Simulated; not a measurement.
# Se2O2KTb, HSE06: a self-consistent calculation at fixed positions

Program: an electronic-structure code (development build), plane waves with its own PAW datasets. The cell is a known structure type with other elements put in, at an estimated volume. It was generated, and needn't be a real material.

## Input

Lengths are in Å, energies in eV and positions fractional. Keys for the starting density, mixing and convergence are left out.

```yaml
crystal:
  lattice:
    - [1.423258, -4.348023, 0.0]
    - [0.0, 2.40695, -3.890704]
    - [5.92995, 4.348023, 0.0]
  atoms:
    - { symbol: Se, position: [0.356, 0.644, 0.068], spin: 0.0 }
    - { symbol: Se, position: [0.644, 0.356, 0.932], spin: 0.0 }
    - { symbol: O, position: [0.102, 0.898, 0.306], spin: 0.0 }
    - { symbol: O, position: [0.898, 0.102, 0.694], spin: 0.0 }
    - { symbol: K, position: [0.5, 0.5, 0.5], spin: 0.0 }
    - { symbol: Tb, position: [0.0, 0.0, 0.0], spin: 6.0 }
kpoints:
  mp_grid: { grid: [3, 3, 2], shift: [0, 0, 0] }
magnetization:
  spin_polarized: true
scf:
  occupations: { method: fermi_dirac }
hamiltonian:
  pseudopotentials: { kind: paw }
  xc: hse06
total_charge: 2
basis:
  ecutwfc: 420
```

## Result

The hybrid ran on the mesh above. Its free energy and density were then corrected to a 5×5×3 mesh, by adding the change that a PBE run showed between the two meshes.

- Free energy: -23570.4846 eV per cell, -3928.4141 eV per atom (its zero depends on the PAW datasets)
- Valence electrons: 70
- Spin: collinear
- Total spin moment of the cell: about 2.6 μB

Electrons near each atom are the smooth valence density's integral over a sphere (radii in Å: Se 1.40, O 0.95, K 1.40, Tb 1.40). The spheres may overlap, only waves up to 11 Å⁻¹ are summed, and the values aren't ionic charges. The spin moments are the program's own, from other spheres that don't overlap.

| Atom | Electrons | Spin moment, μB |
|---|---|---|
| Se 1 | 14.89 | -0.54 |
| Se 2 | 14.89 | -0.54 |
| O 3 | 5.28 | -1.15 |
| O 4 | 5.28 | -1.14 |
| K 5 | 7.80 | -0.02 |
| Tb 6 | 17.01 | 6.34 |

Long-wave Fourier components of the smooth valence density, as its integral over the cell times exp(-iG·r), in electrons:

| h k l | d, Å | Re | Im |
|---|---|---|---|
| 0 0 1 | 6.862 | 31.4 | 0.00 |
| 1 0 0 | 3.891 | -0.02 | -0.03 |
| 1 -1 -1 | 3.891 | -0.01 | -0.05 |
| 0 1 0 | 3.891 | -0.02 | 0.02 |
| 1 0 -1 | 3.698 | 16.0 | 0.05 |
| 1 -1 0 | 3.698 | 16.0 | 0.09 |
| 0 1 1 | 3.698 | 16.0 | -0.03 |
| 0 0 2 | 3.431 | 26.6 | 0.00 |
| 1 -1 -2 | 3.140 | -10.1 | -0.05 |
| 1 0 1 | 3.140 | -10.1 | -0.03 |
| 0 1 -1 | 3.140 | -10.1 | 0.02 |
| 1 0 -2 | 2.855 | 1.74 | -0.01 |
| 1 -1 1 | 2.855 | 1.75 | -0.02 |
| 0 1 2 | 2.855 | 1.74 | 0.01 |

This state isn't known to be the ground state. A hybrid can settle in a wrong state on a partly filled d or f shell, so these values are doubtful.
